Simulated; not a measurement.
# Zn2Si2Eu2, PBE0: a self-consistent calculation at fixed positions

Program: an electronic-structure code (development build), plane waves with its own PAW datasets. The cell matches entry 1527808 of the Crystallography Open Database, at 1.015 times its volume per atom.

## Input

Lengths are in Å, energies in eV and positions fractional. Keys for the starting density, mixing and convergence are left out.

```yaml
crystal:
  lattice:
    - [2.161463, 3.743762, 0.0]
    - [-2.161463, 3.743762, 0.0]
    - [0.0, 0.0, 8.65791]
  atoms:
    - { symbol: Zn, position: [0.3333, 0.3334, 0.25] }
    - { symbol: Zn, position: [0.6666, 0.6667, 0.75] }
    - { symbol: Si, position: [0.3333, 0.3334, 0.75] }
    - { symbol: Si, position: [0.6666, 0.6667, 0.25] }
    - { symbol: Eu, position: [0.0, 0.0, 0.0], spin: 7.0 }
    - { symbol: Eu, position: [0.0, 0.0, 0.5], spin: 7.0 }
kpoints:
  mp_grid: { grid: [5, 5, 2], shift: [0, 0, 0] }
magnetization:
  spin_polarized: true
scf:
  occupations: { method: fermi_dirac, width: 0.0356 }
hamiltonian:
  pseudopotentials: { kind: paw }
  xc: pbe0
basis:
  ecutwfc: 420
```

## Result

- Free energy: -25448.1101 eV per cell, -4241.3517 eV per atom (its zero depends on the PAW datasets)
- Energy extrapolated to zero smearing: -25448.1101 eV per cell
- Valence electrons: 66
- k-points at the start of the run: 18
- Spin: collinear
- Total spin moment of the cell: about 14.1 μB

Electrons near each atom are the smooth valence density's integral over a sphere (radii in Å: Zn 1.40, Si 1.40, Eu 1.40). The spheres may overlap, only waves up to 11 Å⁻¹ are summed, and the values aren't ionic charges. The spin moments are the program's own, from other spheres that don't overlap.

| Atom | Electrons | Spin moment, μB |
|---|---|---|
| Zn 1 | 11.35 | 0.00 |
| Zn 2 | 11.35 | 0.00 |
| Si 3 | 3.34 | -0.04 |
| Si 4 | 3.34 | -0.04 |
| Eu 5 | 14.82 | 6.93 |
| Eu 6 | 14.82 | 6.93 |

Long-wave Fourier components of the smooth valence density, as its integral over the cell times exp(-iG·r), in electrons:

| h k l | d, Å | Re | Im |
|---|---|---|---|
| 0 0 2 | 4.329 | 0.67 | 0.00 |
| 0 1 0 | 3.744 | 11.8 | 0.00 |
| 1 0 0 | 3.744 | 11.8 | 0.00 |
| 1 1 0 | 3.744 | 11.8 | 0.00 |
| 0 1 1 | 3.436 | -12.9 | 0.00 |
| 0 1 -1 | 3.436 | 12.9 | 0.00 |
| 1 0 1 | 3.436 | -12.9 | 0.00 |
| 1 0 -1 | 3.436 | 12.9 | 0.00 |
| 1 1 1 | 3.436 | 12.9 | 0.00 |
| 1 1 -1 | 3.436 | -12.9 | 0.00 |
| 0 1 2 | 2.832 | 27.7 | 0.00 |
| 0 1 -2 | 2.832 | 27.7 | 0.00 |
| 1 0 2 | 2.832 | 27.7 | 0.00 |
| 1 0 -2 | 2.832 | 27.7 | 0.00 |

This state isn't known to be the ground state.
